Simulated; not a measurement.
# Pd8Pb2Fe2Cd2Bi2, a composed functional: a self-consistent calculation at fixed positions

Program: an electronic-structure code (development build), plane waves with its own PAW datasets. The cell is a stack of two films. It was generated, and needn't be a real material.

## Input

Lengths are in Å, energies in eV and positions fractional. Keys for the starting density, mixing and convergence are left out.

```yaml
crystal:
  lattice:
    - [5.328705, 1.0e-06, 1.3e-05]
    - [-1.037574, -5.251773, 1.5e-05]
    - [2.5e-05, -3.5e-05, 10.72978]
  atoms:
    - { symbol: Pd, position: [0.402657, 0.992449, 0.271439] }
    - { symbol: Pd, position: [0.533577, 0.686612, 0.078576] }
    - { symbol: Pd, position: [0.050545, 0.63638, 0.367569] }
    - { symbol: Pd, position: [0.12031, 0.29756, 0.125679] }
    - { symbol: Pb, position: [0.862939, 0.100006, 0.336413] }
    - { symbol: Pb, position: [0.032708, 0.741277, 0.104657] }
    - { symbol: Fe, position: [0.647206, 0.22239, 0.066698] }
    - { symbol: Fe, position: [0.513378, 0.555033, 0.313899] }
    - { symbol: Pd, position: [0.339379, 0.043959, 0.820062] }
    - { symbol: Pd, position: [0.888851, 0.584076, 0.817626] }
    - { symbol: Pd, position: [0.142876, 0.350337, 0.647705] }
    - { symbol: Pd, position: [0.602946, 0.810269, 0.644495] }
    - { symbol: Cd, position: [0.586549, 0.311878, 0.574083] }
    - { symbol: Cd, position: [0.119399, 0.845128, 0.573689] }
    - { symbol: Bi, position: [0.351649, 0.543048, 0.87549] }
    - { symbol: Bi, position: [0.834205, 0.106286, 0.890272] }
kpoints:
  mp_grid: { grid: [4, 4, 2], shift: [0.5, 0.0, 0.5] }
magnetization:
  spin_polarized: false
scf:
  occupations: { method: fermi_dirac }
  lower_state_search: "off"
hamiltonian:
  pseudopotentials: { kind: paw }
  xc: { exchange: { b88: 0.69, slater: 0.31 }, correlation: lda }
basis:
  ecutwfc: 420
```

## Result

- Free energy: -129955.7939 eV per cell, -8122.2371 eV per atom (its zero depends on the PAW datasets)
- Energy extrapolated to zero smearing: -129955.4835 eV per cell
- Valence electrons: 274
- k-points at the start of the run: 16
- Spin: not polarised

Electrons near each atom are the smooth valence density's integral over a sphere (radii in Å: Pd 1.40, Pb 1.40, Fe 1.40, Cd 1.40, Bi 1.40). The spheres may overlap, only waves up to 11 Å⁻¹ are summed, and the values aren't ionic charges.

| Atom | Electrons |
|---|---|
| Pd 1 | 17.45 |
| Pd 2 | 17.60 |
| Pd 3 | 17.38 |
| Pd 4 | 17.47 |
| Pb 5 | 12.16 |
| Pb 6 | 12.27 |
| Fe 7 | 15.74 |
| Fe 8 | 15.27 |
| Pd 9 | 17.42 |
| Pd 10 | 17.46 |
| Pd 11 | 17.34 |
| Pd 12 | 17.27 |
| Cd 13 | 18.79 |
| Cd 14 | 18.90 |
| Bi 15 | 13.13 |
| Bi 16 | 13.14 |

Long-wave Fourier components of the smooth valence density, as its integral over the cell times exp(-iG·r), in electrons:

| h k l | d, Å | Re | Im |
|---|---|---|---|
| 0 0 1 | 10.730 | 5.09 | 4.73 |
| 0 0 2 | 5.365 | -15.9 | -20.8 |
| 0 1 0 | 5.252 | -8.56 | 6.86 |
| 1 0 0 | 5.228 | -8.78 | -10.5 |
| 0 1 1 | 4.717 | 1.81 | -9.91 |
| 0 1 -1 | 4.717 | -6.09 | -10.4 |
| 1 0 1 | 4.700 | -6.53 | 11.2 |
| 1 0 -1 | 4.699 | -5.86 | 3.38 |
| 1 -1 0 | 4.126 | -14.4 | -3.98 |
| 1 -1 -1 | 3.851 | -7.73 | 16.3 |
| 1 -1 1 | 3.851 | 9.07 | 23.9 |
| 0 1 2 | 3.753 | -15.6 | -5.44 |
| 0 1 -2 | 3.753 | 5.07 | -5.20 |
| 1 0 2 | 3.744 | -1.01 | 23.9 |

This state isn't known to be the ground state.
